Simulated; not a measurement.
# S4Cs2Pd3, B3LYP: a self-consistent calculation at fixed positions

Program: an electronic-structure code (development build), plane waves with its own PAW datasets. The cell is strained, with displaced atoms. It was generated, and needn't be a real material.

## Input

Lengths are in Å, energies in eV and positions fractional. Keys for the starting density, mixing and convergence are left out.

```yaml
crystal:
  lattice:
    - [3.119078, 0.061462, 5.321564]
    - [3.110404, -7.052237, -0.075319]
    - [3.139288, -0.044652, -5.332037]
  atoms:
    - { symbol: S, position: [0.546633, 0.232108, 0.240816] }
    - { symbol: S, position: [0.285313, 0.234773, 0.565676] }
    - { symbol: S, position: [0.491459, 0.786038, 0.794693] }
    - { symbol: S, position: [0.813582, 0.784804, 0.495371] }
    - { symbol: Cs, position: [0.197824, 0.713296, 0.151318] }
    - { symbol: Cs, position: [0.818511, 0.351817, 0.807288] }
    - { symbol: Pd, position: [0.449283, 0.991578, 0.454795] }
    - { symbol: Pd, position: [0.016456, 0.012006, 0.494023] }
    - { symbol: Pd, position: [0.505281, 0.966466, 0.017273] }
kpoints:
  mp_grid: { grid: [2, 2, 2], shift: [0, 0, 0] }
magnetization:
  spin_polarized: false
scf:
  occupations: { method: fermi_dirac, width: 0.125 }
hamiltonian:
  pseudopotentials: { kind: paw }
  xc: b3lyp
basis:
  ecutwfc: 420
```

## Result

The hybrid ran on the mesh above. Its free energy and density were then corrected to a 4×3×4 mesh, by adding the change that a BLYP run showed between the two meshes.

- Free energy: -35962.3741 eV per cell, -3995.8193 eV per atom (its zero depends on the PAW datasets)
- Valence electrons: 96
- k-points at the start of the run: 8
- Spin: not polarised

Electrons near each atom are the smooth valence density's integral over a sphere (radii in Å: S 1.32, Cs 1.40, Pd 1.40). The spheres may overlap, only waves up to 11 Å⁻¹ are summed, and the values aren't ionic charges.

| Atom | Electrons |
|---|---|
| S 1 | 5.28 |
| S 2 | 5.30 |
| S 3 | 5.65 |
| S 4 | 5.41 |
| Cs 5 | 6.72 |
| Cs 6 | 6.70 |
| Pd 7 | 17.68 |
| Pd 8 | 17.30 |
| Pd 9 | 17.44 |

Long-wave Fourier components of the smooth valence density, as the integral over the cell of the density times exp(-iG·r), in electrons:

| h k l | d, Å | Re | Im |
|---|---|---|---|
| 0 1 0 | 7.059 | 46.5 | 4.03 |
| 1 0 -1 | 5.326 | -9.50 | -0.28 |
| 1 0 0 | 5.058 | -18.3 | -5.28 |
| 0 1 1 | 5.057 | -15.3 | -2.15 |
| 0 0 1 | 5.038 | -16.4 | -4.28 |
| 1 1 0 | 5.009 | -14.5 | -9.72 |
| 1 -1 -1 | 4.293 | -20.3 | 3.28 |
| 1 1 -1 | 4.212 | -17.0 | 0.72 |
| 1 -1 0 | 3.571 | -15.9 | -3.45 |
| 0 2 1 | 3.559 | -16.9 | 1.35 |
| 0 1 -1 | 3.540 | -16.5 | 11.3 |
| 0 2 0 | 3.530 | 20.3 | 8.35 |
| 1 2 0 | 3.519 | -13.8 | -10.7 |
| 1 1 1 | 3.129 | 1.80 | 2.76 |

This state isn't known to be the ground state.
